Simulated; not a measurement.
# Ca2IP, PBE0: a self-consistent calculation at fixed positions

Program: an electronic-structure code (development build), plane waves with its own PAW datasets. The cell is strained, with displaced atoms. It was generated, and needn't be a real material.

## Input

Lengths are in Å, energies in eV and positions fractional. Keys for the starting density, mixing and convergence are left out.

```yaml
crystal:
  lattice:
    - [4.372703, -3.5e-05, -0.001773]
    - [-2.186382, 3.786176, -0.000233]
    - [-2.189405, 1.259852, 7.507409]
  atoms:
    - { symbol: Ca, position: [0.244213, 0.733123, 0.698236] }
    - { symbol: Ca, position: [0.758705, 0.210178, 0.30533] }
    - { symbol: I, position: [0.98708, 0.973098, 0.012624] }
    - { symbol: P, position: [0.484933, 0.49318, 0.51199] }
kpoints:
  mp_grid: { grid: [3, 3, 2], shift: [0, 0, 0] }
magnetization:
  spin_polarized: false
scf:
  occupations: { method: fermi_dirac }
hamiltonian:
  pseudopotentials: { kind: paw }
  xc: pbe0
basis:
  ecutwfc: 420
```

## Result

The hybrid ran on the mesh above. Its free energy and density were then corrected to a 5×5×3 mesh, by adding the change that a PBE run showed between the two meshes.

- Free energy: -11914.6924 eV per cell, -2978.6731 eV per atom (its zero depends on the PAW datasets)
- Valence electrons: 42
- k-points at the start of the run: 10
- Spin: not polarised

Electrons near each atom are the smooth valence density's integral over a sphere (radii in Å: Ca 1.40, I 1.40, P 1.39). The spheres may overlap, only waves up to 11 Å⁻¹ are summed, and the values aren't ionic charges.

| Atom | Electrons |
|---|---|
| Ca 1 | 8.39 |
| Ca 2 | 8.35 |
| I 3 | 15.16 |
| P 4 | 4.51 |

Long-wave Fourier components of the smooth valence density, as the integral over the cell of the density times exp(-iG·r), in electrons:

| h k l | d, Å | Re | Im |
|---|---|---|---|
| 0 0 1 | 7.507 | 5.04 | -0.82 |
| 0 0 2 | 3.753 | 4.43 | -2.11 |
| 1 -1 -1 | 3.735 | 11.9 | -0.98 |
| 0 1 0 | 3.734 | 9.89 | 2.07 |
| 1 0 0 | 3.734 | 9.70 | 0.69 |
| 1 0 -1 | 3.590 | 1.92 | 2.31 |
| 1 -1 0 | 3.589 | 1.84 | 1.48 |
| 0 1 1 | 3.588 | 2.14 | -1.10 |
| 1 -1 -2 | 3.143 | 22.2 | -0.42 |
| 0 1 -1 | 3.143 | 22.6 | 4.81 |
| 1 0 1 | 3.141 | 23.3 | -0.15 |
| 1 0 -2 | 2.900 | 14.4 | 2.03 |
| 1 -1 1 | 2.898 | 12.7 | -2.56 |
| 0 1 2 | 2.897 | 14.3 | 1.23 |

This state isn't known to be the ground state.
